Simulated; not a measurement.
# C2CdN2H2, a composed functional: a self-consistent calculation at fixed positions

Program: an electronic-structure code (development build), plane waves with its own PAW datasets. The cell is a known structure type with other elements put in, at an estimated volume. It was generated, and needn't be a real material.

## Input

Lengths are in Å, energies in eV and positions fractional. Keys for the starting density, mixing and convergence are left out.

```yaml
crystal:
  lattice:
    - [0.0, 3.608689, 0.0]
    - [4.855927, -1.804344, 0.0]
    - [0.528688, 0.0, -5.72078]
  atoms:
    - { symbol: C, position: [0.2597, 0.5194, 0.7739] }
    - { symbol: C, position: [0.7403, 0.4806, 0.2261] }
    - { symbol: Cd, position: [0.0, 0.0, 0.0] }
    - { symbol: "N", position: [0.358, 0.716, 0.8362] }
    - { symbol: "N", position: [0.642, 0.284, 0.1638] }
    - { symbol: H, position: [0.1269, 0.2538, 0.6778] }
    - { symbol: H, position: [0.8731, 0.7462, 0.3222] }
kpoints:
  mp_grid: { grid: [5, 4, 3], shift: [0.5, 0.5, 0.0] }
magnetization:
  spin_polarized: false
scf:
  occupations: { method: fermi_dirac, width: 0.0102 }
  lower_state_search: "off"
hamiltonian:
  pseudopotentials: { kind: paw }
  xc: { exchange: { pbe: 0.34, rpbe: 0.66 }, correlation: lyp }
basis:
  ecutwfc: 420
```

## Result

- Free energy: -9554.8147 eV per cell, -1364.9735 eV per atom (its zero depends on the PAW datasets)
- Energy extrapolated to zero smearing: -9554.8144 eV per cell
- Valence electrons: 40
- k-points at the start of the run: 30
- Spin: not polarised

Electrons near each atom are the smooth valence density's integral over a sphere (radii in Å: C 1.06, Cd 1.40, N 1.02, H 0.66). The spheres may overlap, only waves up to 11 Å⁻¹ are summed, and the values aren't ionic charges.

| Atom | Electrons |
|---|---|
| C 1 | 5.04 |
| C 2 | 5.04 |
| Cd 3 | 18.72 |
| N 4 | 5.63 |
| N 5 | 5.63 |
| H 6 | 0.55 |
| H 7 | 0.55 |

Long-wave Fourier components of the smooth valence density, as its integral over the cell times exp(-iG·r), in electrons:

| h k l | d, Å | Re | Im |
|---|---|---|---|
| 0 0 1 | 5.721 | 22.5 | 0.00 |
| 0 1 0 | 4.835 | 8.75 | 0.00 |
| 0 1 1 | 3.873 | 7.73 | 0.00 |
| 0 1 -1 | 3.536 | 19.1 | 0.00 |
| 1 0 0 | 3.381 | 10.4 | 0.00 |
| 1 -1 0 | 3.381 | 10.4 | 0.00 |
| 1 0 1 | 2.953 | 20.5 | 0.00 |
| 1 -1 -1 | 2.953 | 20.5 | 0.00 |
| 1 0 -1 | 2.870 | 1.14 | 0.00 |
| 1 -1 1 | 2.870 | 1.14 | 0.00 |
| 0 0 2 | 2.860 | 5.04 | 0.00 |
| 0 1 2 | 2.568 | 10.2 | 0.00 |
| 0 2 0 | 2.418 | 8.90 | 0.00 |
| 1 1 0 | 2.404 | 16.2 | 0.00 |

This state isn't known to be the ground state.
